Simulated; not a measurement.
# K3PbF6, r2SCAN: a self-consistent calculation at fixed positions

Program: an electronic-structure code (development build), plane waves with its own PAW datasets. The cell is a known structure type with other elements put in, at an estimated volume, with no exact symmetry. It was generated, and needn't be a real material.

## Input

Lengths are in Å, energies in eV and positions fractional. Keys for the starting density, mixing and convergence are left out.

```yaml
crystal:
  lattice:
    - [0.09738919, 4.56755423, 4.50027107]
    - [4.38980914, 0.11119236, 4.4864679]
    - [4.57094942, 4.73489035, -0.06994792]
  atoms:
    - { symbol: K, position: [0.743704, 0.754281, 0.75809] }
    - { symbol: K, position: [0.24893, 0.25447, 0.242989] }
    - { symbol: K, position: [0.002713, 0.991128, 0.003941] }
    - { symbol: Pb, position: [0.508318, 0.49314, 0.502201] }
    - { symbol: F, position: [0.31317, 0.690771, 0.691081] }
    - { symbol: F, position: [0.679858, 0.306444, 0.695187] }
    - { symbol: F, position: [0.689555, 0.304647, 0.306172] }
    - { symbol: F, position: [0.308195, 0.688087, 0.308156] }
    - { symbol: F, position: [0.693112, 0.691783, 0.309217] }
    - { symbol: F, position: [0.310781, 0.305466, 0.685854] }
kpoints:
  mp_grid: { grid: [4, 4, 4], shift: [0.0, 0.0, 0.5] }
magnetization:
  spin_polarized: false
scf:
  occupations: { method: fermi_dirac }
  lower_state_search: "off"
hamiltonian:
  pseudopotentials: { kind: paw }
  xc: r2scan
basis:
  ecutwfc: 500
```

## Result

- Free energy: -21399.2932 eV per cell, -2139.9293 eV per atom (its zero depends on the PAW datasets)
- Energy extrapolated to zero smearing: -21399.2747 eV per cell
- Valence electrons: 83
- k-points at the start of the run: 32
- Spin: not polarised

Electrons near each atom are the smooth valence density's integral over a sphere (radii in Å: K 1.40, Pb 1.40, F 0.96). The spheres may overlap, only waves up to 11 Å⁻¹ are summed, and the values aren't ionic charges.

| Atom | Electrons |
|---|---|
| K 1 | 7.80 |
| K 2 | 7.80 |
| K 3 | 7.83 |
| Pb 4 | 16.25 |
| F 5 | 6.99 |
| F 6 | 7.03 |
| F 7 | 7.00 |
| F 8 | 6.90 |
| F 9 | 6.97 |
| F 10 | 6.96 |

Long-wave Fourier components of the smooth valence density, as its integral over the cell times exp(-iG·r), in electrons:

| h k l | d, Å | Re | Im |
|---|---|---|---|
| 0 0 1 | 5.376 | -17.3 | -0.12 |
| 1 1 1 | 5.267 | -17.7 | -0.02 |
| 1 0 0 | 5.118 | -18.7 | 0.30 |
| 0 1 0 | 5.095 | -17.5 | -0.23 |
| 1 0 1 | 4.589 | 19.8 | -1.39 |
| 1 1 0 | 4.527 | 19.5 | 1.04 |
| 0 1 1 | 4.425 | 19.3 | 1.07 |
| 1 1 2 | 3.288 | 18.4 | -0.64 |
| 0 1 -1 | 3.241 | 18.4 | 0.50 |
| 2 1 1 | 3.205 | 18.5 | -1.03 |
| 1 0 -1 | 3.194 | 18.5 | 0.95 |
| 1 2 1 | 3.136 | 17.3 | 0.42 |
| 1 -1 0 | 3.092 | 18.0 | -0.79 |
| 1 0 2 | 2.817 | -1.14 | 0.29 |

This state isn't known to be the ground state.
